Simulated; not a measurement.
# Pd2I4O2NaCrSe2, PBE: a self-consistent calculation at fixed positions

Program: an electronic-structure code (development build), plane waves with its own PAW datasets. The cell is a stack of two films. It was generated, and needn't be a real material.

## Input

Lengths are in Å, energies in eV and positions fractional. Keys for the starting density, mixing and convergence are left out.

```yaml
crystal:
  lattice:
    - [3.771991, -0.000876, 0.005394]
    - [0.001782, -7.756636, 0.024552]
    - [0.014919, -0.033331, 10.473538]
  atoms:
    - { symbol: Pd, position: [0.68223, 0.643694, 0.336764] }
    - { symbol: Pd, position: [0.682152, 0.219327, 0.334955] }
    - { symbol: I, position: [0.677248, 0.937542, 0.522626] }
    - { symbol: I, position: [0.677618, 0.931879, 0.165563] }
    - { symbol: I, position: [0.687578, 0.440092, 0.545751] }
    - { symbol: I, position: [0.664794, 0.439141, 0.131261] }
    - { symbol: O, position: [0.18356, 0.642952, 0.329276] }
    - { symbol: O, position: [0.185052, 0.219084, 0.345698] }
    - { symbol: Na, position: [0.246454, 0.830339, 0.86669] }
    - { symbol: Cr, position: [0.275929, 0.334408, 0.866536] }
    - { symbol: Se, position: [0.753036, 0.539725, 0.888958] }
    - { symbol: Se, position: [0.754505, 0.114785, 0.84354] }
kpoints:
  mp_grid: { grid: [5, 3, 2], shift: [0.5, 0.5, 0.0] }
magnetization:
  spin_polarized: false
scf:
  occupations: { method: fermi_dirac }
  lower_state_search: "off"
hamiltonian:
  pseudopotentials: { kind: paw }
  xc: pbe
basis:
  ecutwfc: 420
```

## Result

- Free energy: -60929.0250 eV per cell, -5077.4187 eV per atom (its zero depends on the PAW datasets)
- Energy extrapolated to zero smearing: -60928.7352 eV per cell
- Valence electrons: 171
- k-points at the start of the run: 16
- Spin: not polarised

Electrons near each atom are the smooth valence density's integral over a sphere (radii in Å: Pd 1.40, I 1.40, O 0.95, Na 1.40, Cr 1.40, Se 1.40). The spheres may overlap, only waves up to 11 Å⁻¹ are summed, and the values aren't ionic charges.

| Atom | Electrons |
|---|---|
| Pd 1 | 17.65 |
| Pd 2 | 17.61 |
| I 3 | 15.00 |
| I 4 | 15.05 |
| I 5 | 15.03 |
| I 6 | 15.09 |
| O 7 | 5.63 |
| O 8 | 5.62 |
| Na 9 | 8.21 |
| Cr 10 | 13.09 |
| Se 11 | 15.10 |
| Se 12 | 14.95 |

Long-wave Fourier components of the smooth valence density, as its integral over the cell times exp(-iG·r), in electrons:

| h k l | d, Å | Re | Im |
|---|---|---|---|
| 0 0 1 | 10.473 | -1.18 | -19.4 |
| 0 1 0 | 7.756 | -15.6 | -13.6 |
| 0 1 1 | 6.252 | 2.52 | -0.82 |
| 0 1 -1 | 6.214 | -11.4 | -6.31 |
| 0 0 2 | 5.237 | -7.04 | 45.0 |
| 0 1 2 | 4.353 | 5.36 | -3.93 |
| 0 1 -2 | 4.327 | -15.3 | 11.9 |
| 0 2 0 | 3.878 | 16.3 | 6.53 |
| 1 0 0 | 3.772 | -29.1 | 64.8 |
| 0 2 1 | 3.644 | -0.96 | 15.6 |
| 0 2 -1 | 3.629 | 15.2 | -4.64 |
| 1 0 1 | 3.552 | 24.7 | 0.28 |
| 1 0 -1 | 3.546 | -13.8 | -23.2 |
| 0 0 3 | 3.491 | -34.7 | 26.9 |

This state isn't known to be the ground state.
